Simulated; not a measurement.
# H8N4Zr4, a composed functional: a self-consistent calculation at fixed positions

Program: an electronic-structure code (development build), plane waves with its own PAW datasets. The cell is a known structure type with other elements put in, then strained and with its atoms displaced. It was generated, and needn't be a real material.

## Input

Lengths are in Å, energies in eV and positions fractional. Keys for the starting density, mixing and convergence are left out.

```yaml
crystal:
  lattice:
    - [-4.225766, -0.017075, 3.86567]
    - [4.172391, -0.075469, 3.806416]
    - [-0.060801, 4.949151, 3.776023]
  atoms:
    - { symbol: H, position: [0.347344, 0.419377, 0.864586] }
    - { symbol: H, position: [0.279551, 0.226929, 0.113692] }
    - { symbol: H, position: [0.597007, 0.658899, 0.111719] }
    - { symbol: H, position: [0.785488, 0.708506, 0.896503] }
    - { symbol: H, position: [0.432468, 0.85684, 0.612143] }
    - { symbol: H, position: [0.455995, 0.020243, 0.391238] }
    - { symbol: H, position: [0.170305, 0.587691, 0.384019] }
    - { symbol: H, position: [0.955106, 0.547709, 0.619149] }
    - { symbol: "N", position: [0.241824, 0.229339, 0.007306] }
    - { symbol: "N", position: [0.76087, 0.749103, 0.994098] }
    - { symbol: "N", position: [0.516457, 0.034128, 0.470677] }
    - { symbol: "N", position: [0.98549, 0.488375, 0.494029] }
    - { symbol: Zr, position: [0.858858, 0.842278, 0.293685] }
    - { symbol: Zr, position: [0.158552, 0.154822, 0.699718] }
    - { symbol: Zr, position: [0.90975, 0.394325, 0.197313] }
    - { symbol: Zr, position: [0.618565, 0.093419, 0.780959] }
kpoints:
  mp_grid: { grid: [4, 4, 4], shift: [0.0, 0.5, 0.0] }
magnetization:
  spin_polarized: false
scf:
  occupations: { method: fermi_dirac }
  lower_state_search: "off"
hamiltonian:
  pseudopotentials: { kind: paw }
  xc: { exchange: { b88: 0.25, pbe: 0.75 }, correlation: pbe }
basis:
  ecutwfc: 420
```

## Result

- Free energy: -18400.3067 eV per cell, -1150.0192 eV per atom (its zero depends on the PAW datasets)
- Energy extrapolated to zero smearing: -18400.1959 eV per cell
- Valence electrons: 76
- k-points at the start of the run: 32
- Spin: not polarised

Electrons near each atom are the smooth valence density's integral over a sphere (radii in Å: H 0.66, N 1.02, Zr 1.40). The spheres may overlap, only waves up to 11 Å⁻¹ are summed, and the values aren't ionic charges.

| Atom | Electrons |
|---|---|
| H 1 | 1.00 |
| H 2 | 1.60 |
| H 3 | 1.36 |
| H 4 | 1.86 |
| H 5 | 1.14 |
| H 6 | 1.73 |
| H 7 | 1.12 |
| H 8 | 1.17 |
| N 9 | 5.67 |
| N 10 | 5.88 |
| N 11 | 5.77 |
| N 12 | 5.58 |
| Zr 13 | 10.24 |
| Zr 14 | 10.20 |
| Zr 15 | 10.29 |
| Zr 16 | 10.22 |

Long-wave Fourier components of the smooth valence density, as its integral over the cell times exp(-iG·r), in electrons:

| h k l | d, Å | Re | Im |
|---|---|---|---|
| 0 0 1 | 4.994 | -0.52 | -0.70 |
| 1 0 0 | 4.971 | 10.8 | 10.1 |
| 0 1 0 | 4.958 | 9.60 | -10.2 |
| 1 0 1 | 4.935 | 9.68 | -10.3 |
| 0 1 1 | 4.844 | 8.84 | 10.9 |
| 1 -1 0 | 4.199 | 0.25 | -0.11 |
| 1 1 1 | 3.835 | -0.23 | -0.88 |
| 1 -1 1 | 3.236 | 9.84 | 1.06 |
| 1 -1 -1 | 3.192 | 11.7 | -0.13 |
| 1 1 0 | 3.078 | -23.8 | 0.41 |
| 1 1 2 | 3.007 | -21.7 | -1.52 |
| 0 1 -1 | 2.900 | -10.4 | -8.89 |
| 1 0 -1 | 2.886 | -8.25 | 10.2 |
| 1 0 2 | 2.865 | -10.1 | -10.5 |

This state isn't known to be the ground state.
